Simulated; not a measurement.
# LuCo2Si2, PBE: a self-consistent calculation at fixed positions

Program: an electronic-structure code (development build), plane waves with its own PAW datasets. The cell is a known structure type with other elements put in, at an estimated volume. It was generated, and needn't be a real material.

## Input

Lengths are in Å, energies in eV and positions fractional. Keys for the starting density, mixing and convergence are left out.

```yaml
crystal:
  lattice:
    - [0.0, 4.090532, 0.0]
    - [4.090532, 0.0, 0.0]
    - [2.045266, 2.045266, -4.659404]
  atoms:
    - { symbol: Lu, position: [0.0, 0.0, 0.0] }
    - { symbol: Co, position: [0.75, 0.25, 0.5] }
    - { symbol: Co, position: [0.25, 0.75, 0.5] }
    - { symbol: Si, position: [0.278, 0.278, 0.444] }
    - { symbol: Si, position: [0.722, 0.722, 0.556] }
kpoints:
  mp_grid: { grid: [5, 5, 4], shift: [0.5, 0.5, 0.5] }
magnetization:
  spin_polarized: false
scf:
  occupations: { method: fermi_dirac }
  lower_state_search: "off"
hamiltonian:
  pseudopotentials: { kind: paw }
  xc: pbe
basis:
  ecutwfc: 420
```

## Result

- Free energy: -26255.2310 eV per cell, -5251.0462 eV per atom (its zero depends on the PAW datasets)
- Energy extrapolated to zero smearing: -26255.1733 eV per cell
- Valence electrons: 67
- k-points at the start of the run: 30
- Spin: not polarised

Electrons near each atom are the smooth valence density's integral over a sphere (radii in Å: Lu 1.40, Co 1.39, Si 1.40). The spheres may overlap, only waves up to 11 Å⁻¹ are summed, and the values aren't ionic charges.

| Atom | Electrons |
|---|---|
| Lu 1 | 22.90 |
| Co 2 | 17.75 |
| Co 3 | 17.75 |
| Si 4 | 4.66 |
| Si 5 | 4.66 |

Long-wave Fourier components of the smooth valence density, as its integral over the cell times exp(-iG·r), in electrons:

| h k l | d, Å | Re | Im |
|---|---|---|---|
| 0 0 1 | 4.659 | -13.5 | 0.00 |
| 0 1 0 | 3.746 | 18.6 | 0.00 |
| 0 1 1 | 3.746 | 18.6 | 0.00 |
| 1 0 0 | 3.746 | 18.6 | 0.00 |
| 1 0 1 | 3.746 | 18.6 | 0.00 |
| 1 1 1 | 2.892 | -6.17 | 0.00 |
| 1 -1 0 | 2.892 | -6.17 | 0.00 |
| 0 1 2 | 2.474 | 15.5 | 0.00 |
| 0 1 -1 | 2.474 | 15.5 | 0.00 |
| 1 0 2 | 2.474 | 15.5 | 0.00 |
| 1 0 -1 | 2.474 | 15.5 | 0.00 |
| 1 1 0 | 2.457 | 36.6 | 0.00 |
| 1 1 2 | 2.457 | 36.6 | 0.00 |
| 1 -1 1 | 2.457 | 36.6 | 0.00 |

This state isn't known to be the ground state.
